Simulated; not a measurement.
# Ba4Bi4Zn2, PBE: a self-consistent calculation at fixed positions

Program: an electronic-structure code (development build), plane waves with its own PAW datasets. The cell is strained, with displaced atoms. It was generated, and needn't be a real material.

## Input

Lengths are in Å, energies in eV and positions fractional. Keys for the starting density, mixing and convergence are left out.

```yaml
crystal:
  lattice:
    - [0.209114, 0.126738, 7.121061]
    - [7.177707, -3.510483, 3.706737]
    - [7.115693, 3.799937, -3.284172]
  atoms:
    - { symbol: Ba, position: [0.365723, 0.006382, 0.704824] }
    - { symbol: Ba, position: [0.691692, 0.92338, 0.328849] }
    - { symbol: Ba, position: [0.230767, 0.620354, 0.047753] }
    - { symbol: Ba, position: [0.722095, 0.408425, 0.8695] }
    - { symbol: Bi, position: [0.286576, 0.800028, 0.470413] }
    - { symbol: Bi, position: [0.769309, 0.167589, 0.580753] }
    - { symbol: Bi, position: [0.161419, 0.446255, 0.795905] }
    - { symbol: Bi, position: [0.876871, 0.552752, 0.217706] }
    - { symbol: Zn, position: [0.282664, 0.503248, 0.502245] }
    - { symbol: Zn, position: [0.663837, 0.503251, 0.48003] }
kpoints:
  mp_grid: { grid: [4, 3, 3], shift: [0.0, 0.0, 0.0] }
magnetization:
  spin_polarized: false
scf:
  occupations: { method: fermi_dirac }
  lower_state_search: "off"
hamiltonian:
  pseudopotentials: { kind: paw }
  xc: pbe
basis:
  ecutwfc: 420
```

## Result

- Free energy: -80027.1475 eV per cell, -8002.7147 eV per atom (its zero depends on the PAW datasets)
- Energy extrapolated to zero smearing: -80027.1266 eV per cell
- Valence electrons: 124
- k-points at the start of the run: 19
- Spin: not polarised

Electrons near each atom are the smooth valence density's integral over a sphere (radii in Å: Ba 1.40, Bi 1.40, Zn 1.40). The spheres may overlap, only waves up to 11 Å⁻¹ are summed, and the values aren't ionic charges.

| Atom | Electrons |
|---|---|
| Ba 1 | 7.37 |
| Ba 2 | 7.35 |
| Ba 3 | 7.39 |
| Ba 4 | 7.46 |
| Bi 5 | 13.11 |
| Bi 6 | 13.02 |
| Bi 7 | 12.98 |
| Bi 8 | 12.94 |
| Zn 9 | 11.27 |
| Zn 10 | 11.32 |

Long-wave Fourier components of the smooth valence density, as its integral over the cell times exp(-iG·r), in electrons:

| h k l | d, Å | Re | Im |
|---|---|---|---|
| 0 1 1 | 7.133 | 15.4 | -0.41 |
| 0 0 1 | 6.696 | -33.0 | 6.44 |
| 1 1 0 | 6.515 | 7.80 | 2.16 |
| 0 1 0 | 6.488 | -33.7 | 5.67 |
| 1 0 -1 | 6.221 | -0.23 | 1.63 |
| 1 0 0 | 5.224 | -0.92 | -1.62 |
| 1 1 -1 | 5.052 | -18.0 | -3.54 |
| 1 1 1 | 4.362 | -24.4 | 8.55 |
| 1 2 0 | 4.152 | 10.2 | -4.92 |
| 1 0 -2 | 4.094 | -18.7 | -4.78 |
| 1 -1 -1 | 4.082 | 14.6 | -1.95 |
| 0 1 2 | 4.077 | -11.1 | -1.31 |
| 1 2 1 | 4.063 | 5.27 | 0.43 |
| 0 2 1 | 3.937 | -11.2 | 1.10 |

This state isn't known to be the ground state.
